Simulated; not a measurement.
# O6SmBa2Re, PBE: a self-consistent calculation at fixed positions

Program: an electronic-structure code (development build), plane waves with its own PAW datasets. The cell is a known structure type with other elements put in, then strained and with its atoms displaced. It was generated, and needn't be a real material.

## Input

Lengths are in Å, energies in eV and positions fractional. Keys for the starting density, mixing and convergence are left out.

```yaml
crystal:
  lattice:
    - [0.122116, 4.329533, 4.33536]
    - [4.385759, 0.030605, 4.426871]
    - [4.294803, 4.330089, 0.12156]
  atoms:
    - { symbol: O, position: [0.756519, 0.318176, 0.183986] }
    - { symbol: O, position: [0.294162, 0.736908, 0.247395] }
    - { symbol: O, position: [0.270317, 0.744763, 0.723261] }
    - { symbol: O, position: [0.770282, 0.296939, 0.725404] }
    - { symbol: O, position: [0.237872, 0.27665, 0.733086] }
    - { symbol: O, position: [0.771257, 0.758831, 0.276526] }
    - { symbol: Sm, position: [0.539809, 0.46305, 0.497011] }
    - { symbol: Ba, position: [0.252183, 0.264529, 0.28115] }
    - { symbol: Ba, position: [0.708878, 0.806813, 0.711711] }
    - { symbol: Re, position: [0.049569, 0.975374, 0.963531] }
kpoints:
  mp_grid: { grid: [4, 4, 4], shift: [0.0, 0.0, 0.5] }
magnetization:
  spin_polarized: false
scf:
  occupations: { method: fermi_dirac }
  lower_state_search: "off"
hamiltonian:
  pseudopotentials: { kind: paw }
  xc: pbe
basis:
  ecutwfc: 420
```

## Result

- Free energy: -34418.3214 eV per cell, -3441.8321 eV per atom (its zero depends on the PAW datasets)
- Energy extrapolated to zero smearing: -34417.9828 eV per cell
- Valence electrons: 87
- k-points at the start of the run: 32
- Spin: not polarised

Electrons near each atom are the smooth valence density's integral over a sphere (radii in Å: O 0.95, Sm 1.40, Ba 1.40, Re 1.40). The spheres may overlap, only waves up to 11 Å⁻¹ are summed, and the values aren't ionic charges.

| Atom | Electrons |
|---|---|
| O 1 | 5.62 |
| O 2 | 5.57 |
| O 3 | 5.63 |
| O 4 | 5.65 |
| O 5 | 5.63 |
| O 6 | 5.59 |
| Sm 7 | 14.43 |
| Ba 8 | 7.36 |
| Ba 9 | 7.38 |
| Re 10 | 13.33 |

Long-wave Fourier components of the smooth valence density, as its integral over the cell times exp(-iG·r), in electrons:

| h k l | d, Å | Re | Im |
|---|---|---|---|
| 1 1 1 | 5.076 | 3.93 | 0.07 |
| 0 1 0 | 5.028 | -4.03 | -0.64 |
| 0 0 1 | 4.888 | -4.69 | 2.62 |
| 1 0 0 | 4.886 | -2.73 | -0.51 |
| 1 1 0 | 4.316 | 20.4 | -5.41 |
| 1 0 1 | 4.314 | 21.4 | -2.26 |
| 0 1 1 | 4.275 | 20.6 | 6.41 |
| 1 2 1 | 3.115 | 15.0 | 3.13 |
| 2 1 1 | 3.062 | 15.3 | 1.00 |
| 1 1 2 | 3.047 | 13.7 | -0.90 |
| 0 1 -1 | 3.041 | 13.1 | -1.95 |
| 1 -1 0 | 3.026 | 12.8 | -4.93 |
| 1 0 -1 | 2.965 | 13.0 | -4.99 |
| 2 2 1 | 2.643 | -4.37 | 0.24 |

This state isn't known to be the ground state.
